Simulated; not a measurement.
# Sb4Mn4Eu2, r2SCAN: a self-consistent calculation at fixed positions

Program: an electronic-structure code (development build), plane waves with its own PAW datasets. The cell is strained, with displaced atoms. It was generated, and needn't be a real material.

## Input

Lengths are in Å, energies in eV and positions fractional. Keys for the starting density, mixing and convergence are left out.

```yaml
crystal:
  lattice:
    - [6.86513, 3.947138, -0.023324]
    - [-2.321749, 4.004941, 0.005131]
    - [-0.023847, -0.003837, 7.704378]
  atoms:
    - { symbol: Sb, position: [0.168491, 0.559155, 0.261087] }
    - { symbol: Sb, position: [0.663033, 0.959476, 0.237552] }
    - { symbol: Sb, position: [0.303336, 0.016851, 0.725192] }
    - { symbol: Sb, position: [0.845082, 0.479161, 0.785114] }
    - { symbol: Mn, position: [0.170494, 0.4671, 0.596213] }
    - { symbol: Mn, position: [0.624381, 0.019589, 0.57327] }
    - { symbol: Mn, position: [0.362471, 0.977601, 0.401971] }
    - { symbol: Mn, position: [0.8049, 0.528183, 0.345249] }
    - { symbol: Eu, position: [0.974697, 0.951268, 0.968394] }
    - { symbol: Eu, position: [0.48122, 0.452818, 0.0119] }
kpoints:
  mp_grid: { grid: [3, 4, 3], shift: [0.5, 0.5, 0.0] }
magnetization:
  spin_polarized: false
scf:
  occupations: { method: fermi_dirac }
  lower_state_search: standard
hamiltonian:
  pseudopotentials: { kind: paw }
  xc: r2scan
basis:
  ecutwfc: 500
```

## Result

- Free energy: -59150.7450 eV per cell, -5915.0745 eV per atom (its zero depends on the PAW datasets)
- Energy extrapolated to zero smearing: -59150.3191 eV per cell
- Valence electrons: 154
- k-points at the start of the run: 18
- Spin: not polarised

Electrons near each atom are the smooth valence density's integral over a sphere (radii in Å: Sb 1.40, Mn 1.40, Eu 1.40). The spheres may overlap, only waves up to 11 Å⁻¹ are summed, and the values aren't ionic charges.

| Atom | Electrons |
|---|---|
| Sb 1 | 13.17 |
| Sb 2 | 13.33 |
| Sb 3 | 13.27 |
| Sb 4 | 13.19 |
| Mn 5 | 14.16 |
| Mn 6 | 14.07 |
| Mn 7 | 14.30 |
| Mn 8 | 14.07 |
| Eu 9 | 14.74 |
| Eu 10 | 14.64 |

Long-wave Fourier components of the smooth valence density, as its integral over the cell times exp(-iG·r), in electrons:

| h k l | d, Å | Re | Im |
|---|---|---|---|
| 1 0 0 | 7.919 | -4.90 | -1.10 |
| 0 0 1 | 7.704 | -12.6 | -4.05 |
| 1 0 -1 | 5.538 | 0.96 | 1.07 |
| 1 0 1 | 5.506 | 16.5 | 16.4 |
| 0 1 0 | 4.629 | 0.60 | 4.46 |
| 1 -1 0 | 4.003 | -21.8 | -6.24 |
| 1 1 0 | 3.990 | -25.1 | 6.91 |
| 0 1 1 | 3.972 | 6.18 | 4.98 |
| 0 1 -1 | 3.964 | -19.8 | -3.71 |
| 2 0 0 | 3.959 | -17.9 | 1.87 |
| 0 0 2 | 3.852 | -7.79 | 5.57 |
| 1 -1 -1 | 3.559 | 28.9 | -9.94 |
| 1 -1 1 | 3.545 | 49.6 | -2.31 |
| 1 1 -1 | 3.545 | 27.6 | 4.76 |

This state isn't known to be the ground state.
